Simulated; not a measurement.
# La3NAl, a composed functional: a self-consistent calculation at fixed positions

Program: an electronic-structure code (development build), plane waves with its own PAW datasets. The cell is a known structure type with other elements put in, at an estimated volume, with no exact symmetry. It was generated, and needn't be a real material.

## Input

Lengths are in Å, energies in eV and positions fractional. Keys for the starting density, mixing and convergence are left out.

```yaml
crystal:
  lattice:
    - [4.90498511, 0.02604789, -0.0443705]
    - [0.02604789, 5.00134479, -0.02758248]
    - [-0.0443705, -0.02758248, 4.84609227]
  atoms:
    - { symbol: La, position: [0.511382, 0.486483, 0.000304] }
    - { symbol: La, position: [0.994841, 0.50086, 0.491463] }
    - { symbol: La, position: [0.492712, 0.009349, 0.498519] }
    - { symbol: "N", position: [0.497935, 0.509867, 0.508276] }
    - { symbol: Al, position: [0.016418, 0.993527, 0.003474] }
kpoints:
  mp_grid: { grid: [4, 4, 4], shift: [0.0, 0.5, 0.5] }
magnetization:
  spin_polarized: false
scf:
  occupations: { method: fermi_dirac, width: 0.0433 }
  lower_state_search: "off"
hamiltonian:
  pseudopotentials: { kind: paw }
  xc: { exchange: r2scan, correlation: pbesol }
basis:
  ecutwfc: 500
```

## Result

- Free energy: -19757.0680 eV per cell, -3951.4136 eV per atom (its zero depends on the PAW datasets)
- Energy extrapolated to zero smearing: -19757.0642 eV per cell
- Valence electrons: 41
- k-points at the start of the run: 32
- Spin: not polarised

Electrons near each atom are the smooth valence density's integral over a sphere (radii in Å: La 1.40, N 1.02, Al 1.40). The spheres may overlap, only waves up to 11 Å⁻¹ are summed, and the values aren't ionic charges.

| Atom | Electrons |
|---|---|
| La 1 | 8.39 |
| La 2 | 8.37 |
| La 3 | 8.34 |
| N 4 | 5.01 |
| Al 5 | 1.98 |

Long-wave Fourier components of the smooth valence density, as its integral over the cell times exp(-iG·r), in electrons:

| h k l | d, Å | Re | Im |
|---|---|---|---|
| 0 1 0 | 5.001 | -9.98 | -0.66 |
| 1 0 0 | 4.904 | -9.89 | 0.17 |
| 0 0 1 | 4.845 | -9.83 | -0.27 |
| 1 1 0 | 3.520 | -0.14 | -0.26 |
| 0 1 -1 | 3.499 | -0.13 | -0.36 |
| 1 -1 0 | 3.483 | -0.17 | -1.32 |
| 1 0 -1 | 3.478 | -0.15 | 0.81 |
| 0 1 1 | 3.461 | -0.14 | -0.36 |
| 1 0 1 | 3.416 | -0.12 | -0.07 |
| 1 1 -1 | 2.876 | 8.00 | -0.16 |
| 1 -1 -1 | 2.835 | 7.68 | -0.73 |
| 1 -1 1 | 2.821 | 7.52 | 0.04 |
| 1 1 1 | 2.820 | 7.61 | 0.61 |
| 0 2 0 | 2.501 | 11.3 | -0.24 |

This state isn't known to be the ground state.
